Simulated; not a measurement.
# Dy4Ni2, r2SCAN: a self-consistent calculation at fixed positions

Program: an electronic-structure code (development build), plane waves with its own PAW datasets. The cell is a known structure type with other elements put in, then strained and with its atoms displaced. It was generated, and needn't be a real material.

## Input

Lengths are in Å, energies in eV and positions fractional. Keys for the starting density, mixing and convergence are left out.

```yaml
crystal:
  lattice:
    - [0.089307, 0.075474, 5.415248]
    - [3.57524, -3.468799, 2.716443]
    - [3.402328, 3.385194, -2.602568]
  atoms:
    - { symbol: Dy, position: [0.648626, 0.491665, 0.778967] }
    - { symbol: Dy, position: [0.132056, 0.188573, 0.465465] }
    - { symbol: Dy, position: [0.317646, 0.501082, 0.188317] }
    - { symbol: Dy, position: [0.823947, 0.780297, 0.491852] }
    - { symbol: Ni, position: [0.244875, 0.991179, 0.980055] }
    - { symbol: Ni, position: [0.749004, 0.011295, 0.002223] }
kpoints:
  mp_grid: { grid: [4, 4, 4], shift: [0.5, 0.5, 0.5] }
magnetization:
  spin_polarized: false
scf:
  occupations: { method: fermi_dirac }
  lower_state_search: standard
hamiltonian:
  pseudopotentials: { kind: paw }
  xc: r2scan
basis:
  ecutwfc: 500
```

## Result

- Free energy: -54144.4150 eV per cell, -9024.0692 eV per atom (its zero depends on the PAW datasets)
- Energy extrapolated to zero smearing: -54143.8814 eV per cell
- Valence electrons: 116
- k-points at the start of the run: 32
- Spin: not polarised

Electrons near each atom are the smooth valence density's integral over a sphere (radii in Å: Dy 1.40, Ni 1.38). The spheres may overlap, only waves up to 11 Å⁻¹ are summed, and the values aren't ionic charges.

| Atom | Electrons |
|---|---|
| Dy 1 | 18.00 |
| Dy 2 | 18.01 |
| Dy 3 | 17.98 |
| Dy 4 | 17.99 |
| Ni 5 | 17.54 |
| Ni 6 | 17.54 |

Long-wave Fourier components of the smooth valence density, as its integral over the cell times exp(-iG·r), in electrons:

| h k l | d, Å | Re | Im |
|---|---|---|---|
| 0 1 0 | 4.976 | 8.68 | -0.09 |
| 0 0 1 | 4.854 | 8.94 | -1.64 |
| 1 1 0 | 4.346 | -0.22 | -2.44 |
| 1 0 0 | 4.324 | 2.21 | 0.76 |
| 1 0 -1 | 4.208 | 4.03 | 0.08 |
| 1 1 -1 | 4.207 | 0.95 | 1.64 |
| 0 1 1 | 3.487 | 12.3 | -1.80 |
| 0 1 -1 | 3.463 | 15.0 | -0.97 |
| 1 2 0 | 2.740 | -29.9 | -9.04 |
| 1 1 1 | 2.729 | 38.0 | 10.3 |
| 1 -1 0 | 2.724 | 32.2 | 1.76 |
| 1 0 1 | 2.718 | -34.3 | -8.56 |
| 2 1 -1 | 2.706 | 19.3 | 9.13 |
| 1 -1 -1 | 2.700 | -42.1 | 2.54 |

This state isn't known to be the ground state.
